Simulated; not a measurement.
# Fe4Cl8O2Ba2, a composed functional: a self-consistent calculation at fixed positions

Program: an electronic-structure code (development build), plane waves with its own PAW datasets. The cell is a stack of two films. It was generated, and needn't be a real material.

## Input

Lengths are in Å, energies in eV and positions fractional. Keys for the starting density, mixing and convergence are left out.

```yaml
crystal:
  lattice:
    - [5.308485, 0.033426, -0.044451]
    - [0.047421, 7.452602, 0.014776]
    - [-0.075867, 0.017777, 8.919331]
  atoms:
    - { symbol: Fe, position: [0.23477, 0.916237, 0.063619], spin: 4.0 }
    - { symbol: Fe, position: [0.738419, 0.671294, 0.074257], spin: 4.0 }
    - { symbol: Cl, position: [0.017475, 0.119246, 0.214877] }
    - { symbol: Cl, position: [0.510128, 0.46338, 0.228694] }
    - { symbol: O, position: [0.033654, 0.735449, 0.209208] }
    - { symbol: O, position: [0.491186, 0.82853, 0.215636] }
    - { symbol: Ba, position: [0.089671, 0.803429, 0.697992] }
    - { symbol: Ba, position: [0.576067, 0.319714, 0.915437] }
    - { symbol: Fe, position: [0.826111, 0.316124, 0.502397], spin: 4.0 }
    - { symbol: Fe, position: [0.357447, 0.305427, 0.491834], spin: 4.0 }
    - { symbol: Cl, position: [0.560487, 0.069374, 0.611378] }
    - { symbol: Cl, position: [0.585652, 0.79144, 0.920889] }
    - { symbol: Cl, position: [0.579048, 0.57469, 0.615948] }
    - { symbol: Cl, position: [0.0772, 0.577991, 0.415821] }
    - { symbol: Cl, position: [0.08791, 0.320309, 0.715813] }
    - { symbol: Cl, position: [0.084989, 0.049897, 0.389254] }
kpoints:
  mp_grid: { grid: [4, 3, 2], shift: [0.0, 0.0, 0.5] }
magnetization:
  spin_polarized: true
scf:
  occupations: { method: fermi_dirac }
hamiltonian:
  pseudopotentials: { kind: paw }
  xc: { exchange: { slater: 0.12, b88: 0.88 }, correlation: pbe }
basis:
  ecutwfc: 420
```

## Result

- Free energy: -39532.0114 eV per cell, -2470.7507 eV per atom (its zero depends on the PAW datasets)
- Energy extrapolated to zero smearing: -39531.8682 eV per cell
- Valence electrons: 152
- k-points at the start of the run: 12
- Spin: collinear
- Total spin moment of the cell: about 7.0 μB

Electrons near each atom are the smooth valence density's integral over a sphere (radii in Å: Fe 1.40, Cl 1.28, O 0.95, Ba 1.40). The spheres may overlap, only waves up to 11 Å⁻¹ are summed, and the values aren't ionic charges. The spin moments are the program's own, from other spheres that don't overlap.

| Atom | Electrons | Spin moment, μB |
|---|---|---|
| Fe 1 | 15.39 | 2.79 |
| Fe 2 | 16.31 | -2.18 |
| Cl 3 | 6.96 | 0.01 |
| Cl 4 | 6.21 | 0.00 |
| O 5 | 5.45 | -0.14 |
| O 6 | 5.43 | 0.26 |
| Ba 7 | 7.32 | 0.00 |
| Ba 8 | 7.35 | 0.00 |
| Fe 9 | 15.34 | 2.92 |
| Fe 10 | 15.38 | 2.89 |
| Cl 11 | 6.29 | 0.03 |
| Cl 12 | 6.82 | -0.04 |
| Cl 13 | 6.25 | 0.05 |
| Cl 14 | 6.23 | 0.05 |
| Cl 15 | 6.31 | 0.06 |
| Cl 16 | 6.95 | 0.01 |

Long-wave Fourier components of the smooth valence density, as its integral over the cell times exp(-iG·r), in electrons:

| h k l | d, Å | Re | Im |
|---|---|---|---|
| 0 0 1 | 8.918 | -9.25 | -14.7 |
| 0 1 0 | 7.452 | -6.20 | 0.21 |
| 0 1 1 | 5.730 | 28.1 | 39.1 |
| 0 1 -1 | 5.707 | 2.60 | 47.3 |
| 1 0 0 | 5.308 | -3.29 | -1.30 |
| 1 0 -1 | 4.595 | -3.79 | 10.8 |
| 1 0 1 | 4.527 | -12.1 | -1.35 |
| 0 0 2 | 4.459 | 26.4 | -25.0 |
| 1 1 0 | 4.349 | 5.20 | -18.8 |
| 1 -1 0 | 4.297 | 10.5 | -22.8 |
| 1 1 -1 | 3.927 | 6.20 | -14.2 |
| 1 -1 -1 | 3.896 | 14.8 | -2.68 |
| 1 1 1 | 3.892 | -11.5 | -22.3 |
| 1 -1 1 | 3.847 | 2.63 | -19.1 |

This state isn't known to be the ground state.
